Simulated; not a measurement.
# Mn2F4, PBE0: a self-consistent calculation at fixed positions

Program: an electronic-structure code (development build), plane waves with its own PAW datasets. The cell is strained, with displaced atoms. It was generated, and needn't be a real material.

## Input

Lengths are in Å, energies in eV and positions fractional. Keys for the starting density, mixing and convergence are left out.

```yaml
crystal:
  lattice:
    - [4.910634, -0.014084, -0.005634]
    - [-0.014084, 4.940139, -0.027834]
    - [-0.003827, -0.018907, 3.361183]
  atoms:
    - { symbol: Mn, position: [0.037965, 0.984365, 0.056112], spin: 4.5 }
    - { symbol: Mn, position: [0.469199, 0.526315, 0.583721], spin: -4.5 }
    - { symbol: F, position: [0.330435, 0.275089, 0.023177] }
    - { symbol: F, position: [0.177349, 0.832699, 0.517512] }
    - { symbol: F, position: [0.678597, 0.690856, 0.929643] }
    - { symbol: F, position: [0.781735, 0.208744, 0.443491] }
kpoints:
  mp_grid: { grid: [2, 2, 3], shift: [0, 0, 0] }
magnetization:
  spin_polarized: true
scf:
  occupations: { method: fermi_dirac }
hamiltonian:
  pseudopotentials: { kind: paw }
  xc: pbe0
basis:
  ecutwfc: 420
```

## Result

The hybrid ran on the mesh above. Its free energy and density were then corrected to a 4×4×5 mesh, by adding the change that a PBE run showed between the two meshes.

- Free energy: -11033.8907 eV per cell, -1838.9818 eV per atom (its zero depends on the PAW datasets)
- Valence electrons: 58
- k-points at the start of the run: 8
- Spin: collinear
- Total spin moment of the cell: about 0.0 μB

Electrons near each atom are the smooth valence density's integral over a sphere (radii in Å: Mn 1.40, F 0.96). The spheres may overlap, only waves up to 11 Å⁻¹ are summed, and the values aren't ionic charges. The spin moments are the program's own, from other spheres that don't overlap.

| Atom | Electrons | Spin moment, μB |
|---|---|---|
| Mn 1 | 14.29 | 3.95 |
| Mn 2 | 14.55 | -3.75 |
| F 3 | 6.77 | -0.01 |
| F 4 | 6.84 | 0.04 |
| F 5 | 6.83 | -0.07 |
| F 6 | 6.73 | 0.02 |

Long-wave Fourier components of the smooth valence density, as its integral over the cell times exp(-iG·r), in electrons:

| h k l | d, Å | Re | Im |
|---|---|---|---|
| 0 1 0 | 4.940 | 1.64 | 2.18 |
| 1 0 0 | 4.911 | -1.97 | -4.54 |
| 1 -1 0 | 3.493 | 23.7 | -3.59 |
| 1 1 0 | 3.473 | 25.1 | -1.97 |
| 0 0 1 | 3.361 | 0.57 | 1.98 |
| 0 1 -1 | 2.793 | 16.9 | 8.23 |
| 1 0 -1 | 2.777 | 9.68 | 7.95 |
| 1 0 1 | 2.771 | 9.19 | -9.89 |
| 0 1 1 | 2.764 | 5.49 | -10.1 |
| 0 2 0 | 2.470 | 2.70 | -1.18 |
| 2 0 0 | 2.455 | 3.49 | -2.40 |
| 1 -1 1 | 2.429 | 14.5 | -0.96 |
| 1 1 -1 | 2.427 | -17.0 | -1.07 |
| 1 -1 -1 | 2.414 | 18.1 | -8.79 |

This state isn't known to be the ground state.
